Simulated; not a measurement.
# Zr4O4S4, r2SCAN: a self-consistent calculation at fixed positions

Program: an electronic-structure code (development build), plane waves with its own PAW datasets. The cell is strained, with displaced atoms. It was generated, and needn't be a real material.

## Input

Lengths are in Å, energies in eV and positions fractional. Keys for the starting density, mixing and convergence are left out.

```yaml
crystal:
  lattice:
    - [5.526698, -0.210193, 0.133984]
    - [-0.210193, 5.718774, -0.012368]
    - [0.133984, -0.012368, 5.742855]
  atoms:
    - { symbol: Zr, position: [0.311624, 0.288629, 0.287775] }
    - { symbol: Zr, position: [0.200161, 0.662288, 0.795981] }
    - { symbol: Zr, position: [0.823191, 0.188477, 0.68859] }
    - { symbol: Zr, position: [0.688156, 0.777355, 0.205131] }
    - { symbol: O, position: [0.943023, 0.941872, 0.965096] }
    - { symbol: O, position: [0.557273, 0.051351, 0.410921] }
    - { symbol: O, position: [0.428308, 0.553053, 0.068125] }
    - { symbol: O, position: [0.050429, 0.420084, 0.568944] }
    - { symbol: S, position: [0.567008, 0.568549, 0.579883] }
    - { symbol: S, position: [0.922544, 0.452391, 0.092895] }
    - { symbol: S, position: [0.058707, 0.91051, 0.425355] }
    - { symbol: S, position: [0.416352, 0.078957, 0.936445] }
kpoints:
  mp_grid: { grid: [3, 3, 3], shift: [0.5, 0.5, 0.5] }
magnetization:
  spin_polarized: false
scf:
  occupations: { method: fermi_dirac }
  lower_state_search: "off"
hamiltonian:
  pseudopotentials: { kind: paw }
  xc: r2scan
basis:
  ecutwfc: 500
```

## Result

- Free energy: -22697.3713 eV per cell, -1891.4476 eV per atom (its zero depends on the PAW datasets)
- Energy extrapolated to zero smearing: -22697.3713 eV per cell
- Valence electrons: 96
- k-points at the start of the run: 14
- Spin: not polarised

Electrons near each atom are the smooth valence density's integral over a sphere (radii in Å: Zr 1.40, O 0.95, S 1.32). The spheres may overlap, only waves up to 11 Å⁻¹ are summed, and the values aren't ionic charges.

| Atom | Electrons |
|---|---|
| Zr 1 | 10.16 |
| Zr 2 | 10.09 |
| Zr 3 | 10.22 |
| Zr 4 | 10.33 |
| O 5 | 5.69 |
| O 6 | 5.74 |
| O 7 | 5.84 |
| O 8 | 5.89 |
| S 9 | 5.63 |
| S 10 | 5.63 |
| S 11 | 5.59 |
| S 12 | 5.57 |

Long-wave Fourier components of the smooth valence density, as the integral over the cell of the density times exp(-iG·r), in electrons:

| h k l | d, Å | Re | Im |
|---|---|---|---|
| 0 0 1 | 5.738 | 0.29 | -2.88 |
| 0 1 0 | 5.707 | -2.21 | -0.30 |
| 1 0 0 | 5.511 | 0.40 | -0.64 |
| 1 -1 0 | 4.121 | 2.12 | 11.0 |
| 1 0 1 | 4.072 | 0.35 | 10.3 |
| 0 1 -1 | 4.050 | -2.12 | 11.3 |
| 0 1 1 | 4.043 | 0.08 | 7.52 |
| 1 0 -1 | 3.884 | -2.09 | -13.6 |
| 1 1 0 | 3.824 | -1.35 | 9.30 |
| 1 -1 1 | 3.406 | 1.89 | -20.8 |
| 1 -1 -1 | 3.290 | 9.96 | 17.6 |
| 1 1 1 | 3.230 | 4.12 | 20.9 |
| 1 1 -1 | 3.137 | 4.57 | -16.8 |
| 0 0 2 | 2.869 | -0.90 | -2.78 |

This state isn't known to be the ground state.
